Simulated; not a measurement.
# O9C3Ca2Na, r2SCAN: a self-consistent calculation at fixed positions

Program: an electronic-structure code (development build), plane waves with its own PAW datasets. The cell is a crystal's, with a point defect. It was generated, and needn't be a real material.

## Input

Lengths are in Å, energies in eV and positions fractional. Keys for the starting density, mixing and convergence are left out.

```yaml
crystal:
  lattice:
    - [-5.126848, -0.073867, 0.077583]
    - [-0.137822, -5.748747, 3.698682]
    - [0.02661, 5.497325, 3.308236]
  atoms:
    - { symbol: O, position: [0.487484, 0.869145, 0.266147] }
    - { symbol: O, position: [0.498355, 0.27915, 0.869415] }
    - { symbol: O, position: [0.280559, 0.867441, 0.56939] }
    - { symbol: O, position: [0.750383, 0.578628, 0.882355] }
    - { symbol: O, position: [0.739038, 0.877818, 0.55703] }
    - { symbol: O, position: [0.25888, 0.557313, 0.833649] }
    - { symbol: C, position: [0.528319, 0.873015, 0.47663] }
    - { symbol: C, position: [0.467929, 0.464548, 0.87607] }
    - { symbol: O, position: [0.018519, 0.022955, 0.018438] }
    - { symbol: O, position: [0.020451, 0.191896, 0.401174] }
    - { symbol: O, position: [0.989855, 0.391489, 0.169221] }
    - { symbol: C, position: [0.946767, 0.2372, 0.239374] }
    - { symbol: Ca, position: [0.994332, 0.193549, 0.773135] }
    - { symbol: Ca, position: [0.964865, 0.743424, 0.208817] }
    - { symbol: Na, position: [0.008514, 0.620731, 0.620819] }
kpoints:
  mp_grid: { grid: [4, 3, 3], shift: [0.5, 0.5, 0.0] }
magnetization:
  spin_polarized: false
scf:
  occupations: { method: cold, width: 0.1481 }
  lower_state_search: "off"
hamiltonian:
  pseudopotentials: { kind: paw }
  xc: r2scan
basis:
  ecutwfc: 500
```

## Result

- Free energy: -11005.8272 eV per cell, -733.7218 eV per atom (its zero depends on the PAW datasets)
- Energy extrapolated to zero smearing: -11005.8284 eV per cell
- Valence electrons: 95
- k-points at the start of the run: 18
- Spin: not polarised

Electrons near each atom are the smooth valence density's integral over a sphere (radii in Å: O 0.95, C 1.06, Ca 1.40, Na 1.40). The spheres may overlap, only waves up to 11 Å⁻¹ are summed, and the values aren't ionic charges.

| Atom | Electrons |
|---|---|
| O 1 | 5.80 |
| O 2 | 5.96 |
| O 3 | 5.77 |
| O 4 | 5.60 |
| O 5 | 6.15 |
| O 6 | 5.91 |
| C 7 | 5.73 |
| C 8 | 5.14 |
| O 9 | 5.62 |
| O 10 | 5.95 |
| O 11 | 5.90 |
| C 12 | 5.13 |
| Ca 13 | 8.49 |
| Ca 14 | 8.53 |
| Na 15 | 8.53 |

Long-wave Fourier components of the smooth valence density, as its integral over the cell times exp(-iG·r), in electrons:

| h k l | d, Å | Re | Im |
|---|---|---|---|
| 0 1 0 | 6.129 | -0.21 | 6.31 |
| 0 0 1 | 5.756 | 0.65 | 7.12 |
| 0 1 -1 | 5.611 | -16.8 | -1.70 |
| 1 0 0 | 5.123 | 23.7 | 1.06 |
| 1 1 0 | 4.012 | -4.09 | -6.55 |
| 1 -1 0 | 3.854 | -1.44 | 7.05 |
| 1 0 1 | 3.847 | 3.10 | -4.59 |
| 1 1 -1 | 3.836 | 18.7 | -4.32 |
| 1 0 -1 | 3.808 | -3.75 | 6.87 |
| 1 -1 1 | 3.733 | 15.7 | -1.85 |
| 0 1 1 | 3.496 | -7.50 | -20.5 |
| 0 2 -1 | 3.398 | -7.09 | -14.1 |
| 0 1 -2 | 3.206 | -5.94 | 9.44 |
| 0 2 0 | 3.065 | -6.89 | 0.32 |

This state isn't known to be the ground state.
